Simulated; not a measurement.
# O6V2B2, PBE: a self-consistent calculation at fixed positions

Program: an electronic-structure code (development build), plane waves with its own PAW datasets. The cell is disordered. It was generated, and needn't be a real material.

## Input

Lengths are in Å, energies in eV and positions fractional. Keys for the starting density, mixing and convergence are left out.

```yaml
crystal:
  lattice:
    - [3.78032, -0.983905, 0.063327]
    - [-0.375234, 4.590607, 0.141687]
    - [0.051246, 1.509891, 5.471383]
  atoms:
    - { symbol: O, position: [0.767301, 0.505014, 0.365032] }
    - { symbol: O, position: [0.838205, 0.787885, 0.701997] }
    - { symbol: O, position: [0.368742, 0.283069, 0.827023] }
    - { symbol: O, position: [0.079456, 0.316967, 0.353947] }
    - { symbol: O, position: [0.243831, 0.452167, 0.050711] }
    - { symbol: O, position: [0.980126, 0.457744, 0.779344] }
    - { symbol: V, position: [0.830346, 0.969939, 0.053819] }
    - { symbol: V, position: [0.350092, 0.796647, 0.458111] }
    - { symbol: B, position: [0.266606, 0.850454, 0.85724] }
    - { symbol: B, position: [0.70467, 0.445467, 0.034952] }
kpoints:
  mp_grid: { grid: [5, 4, 4], shift: [0.0, 0.0, 0.0] }
magnetization:
  spin_polarized: false
scf:
  occupations: { method: fermi_dirac }
  lower_state_search: "off"
hamiltonian:
  pseudopotentials: { kind: paw }
  xc: pbe
basis:
  ecutwfc: 420
```

## Result

- Free energy: -9518.4096 eV per cell, -951.8410 eV per atom (its zero depends on the PAW datasets)
- Energy extrapolated to zero smearing: -9518.2759 eV per cell
- Valence electrons: 68
- k-points at the start of the run: 42
- Spin: not polarised

Electrons near each atom are the smooth valence density's integral over a sphere (radii in Å: O 0.95, V 1.40, B 1.15). The spheres may overlap, only waves up to 11 Å⁻¹ are summed, and the values aren't ionic charges.

| Atom | Electrons |
|---|---|
| O 1 | 5.46 |
| O 2 | 5.54 |
| O 3 | 5.55 |
| O 4 | 5.42 |
| O 5 | 5.60 |
| O 6 | 5.61 |
| V 7 | 12.19 |
| V 8 | 11.76 |
| B 9 | 2.71 |
| B 10 | 2.71 |

Long-wave Fourier components of the smooth valence density, as the integral over the cell of the density times exp(-iG·r), in electrons:

| h k l | d, Å | Re | Im |
|---|---|---|---|
| 0 0 1 | 5.416 | 3.47 | 0.01 |
| 0 1 0 | 4.155 | -4.46 | 4.96 |
| 0 1 1 | 3.903 | 2.74 | -9.89 |
| 1 0 0 | 3.682 | 7.23 | -0.47 |
| 1 -1 0 | 3.365 | 0.93 | 8.84 |
| 1 0 1 | 3.134 | 5.44 | 6.01 |
| 1 -1 -1 | 3.130 | 5.43 | 3.42 |
| 1 0 -1 | 2.964 | 3.32 | 5.21 |
| 0 1 -1 | 2.906 | 4.13 | -7.54 |
| 0 0 2 | 2.708 | 5.55 | 7.29 |
| 0 1 2 | 2.658 | 12.6 | -1.63 |
| 1 -1 1 | 2.647 | 17.9 | 7.15 |
| 1 1 0 | 2.390 | -5.24 | 1.74 |
| 1 1 1 | 2.379 | -7.19 | 11.7 |

This state isn't known to be the ground state.
